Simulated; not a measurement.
# Ni2F4, r2SCANh: a self-consistent calculation at fixed positions

Program: an electronic-structure code (development build), plane waves with its own PAW datasets. The cell is strained, with displaced atoms. It was generated, and needn't be a real material.

## Input

Lengths are in Å, energies in eV and positions fractional. Keys for the starting density, mixing and convergence are left out.

```yaml
crystal:
  lattice:
    - [4.664753, -0.067126, 0.005493]
    - [-0.067126, 4.81538, 0.071761]
    - [0.003642, 0.047581, 3.10229]
  atoms:
    - { symbol: Ni, position: [0.989903, 0.031693, 0.982037], spin: 2.0 }
    - { symbol: Ni, position: [0.480595, 0.524378, 0.567855], spin: -2.0 }
    - { symbol: F, position: [0.277174, 0.30093, 0.978745] }
    - { symbol: F, position: [0.23531, 0.798848, 0.508648] }
    - { symbol: F, position: [0.691671, 0.728858, 0.004849] }
    - { symbol: F, position: [0.808818, 0.213948, 0.45899] }
kpoints:
  mp_grid: { grid: [2, 2, 4], shift: [0, 0, 0] }
magnetization:
  spin_polarized: true
scf:
  occupations: { method: fermi_dirac, width: 0.0747 }
hamiltonian:
  pseudopotentials: { kind: paw }
  xc: r2scanh
basis:
  ecutwfc: 500
```

## Result

The hybrid ran on the mesh above. Its free energy and density were then corrected to a 4×4×6 mesh, by adding the change that an r2SCAN run showed between the two meshes.

- Free energy: -14928.8168 eV per cell, -2488.1361 eV per atom (its zero depends on the PAW datasets)
- Valence electrons: 64
- k-points at the start of the run: 12
- Spin: collinear
- Total spin moment of the cell: about 0.0 μB

Electrons near each atom are the smooth valence density's integral over a sphere (radii in Å: Ni 1.38, F 0.96). The spheres may overlap, only waves up to 11 Å⁻¹ are summed, and the values aren't ionic charges. The spin moments are the program's own, from other spheres that don't overlap.

| Atom | Electrons | Spin moment, μB |
|---|---|---|
| Ni 1 | 17.60 | 1.69 |
| Ni 2 | 17.78 | -1.66 |
| F 3 | 6.81 | -0.02 |
| F 4 | 6.80 | 0.00 |
| F 5 | 6.77 | -0.04 |
| F 6 | 6.76 | 0.06 |

Long-wave Fourier components of the smooth valence density, as its integral over the cell times exp(-iG·r), in electrons:

| h k l | d, Å | Re | Im |
|---|---|---|---|
| 0 1 0 | 4.812 | 0.40 | -0.54 |
| 1 0 0 | 4.663 | -0.40 | -1.64 |
| 1 -1 0 | 3.397 | 28.3 | 10.7 |
| 1 1 0 | 3.302 | 28.8 | -4.42 |
| 0 0 1 | 3.101 | 1.27 | 6.62 |
| 0 1 1 | 2.643 | 17.4 | -8.21 |
| 1 0 1 | 2.586 | 21.6 | -1.80 |
| 1 0 -1 | 2.579 | 15.9 | 6.62 |
| 0 1 -1 | 2.572 | 19.7 | 0.13 |
| 0 2 0 | 2.406 | 5.85 | -6.04 |
| 2 0 0 | 2.332 | 7.24 | 5.08 |
| 1 -1 -1 | 2.313 | 18.9 | -6.02 |
| 1 1 1 | 2.287 | -16.1 | 5.08 |
| 1 -1 1 | 2.269 | 16.7 | 8.21 |

This state isn't known to be the ground state.
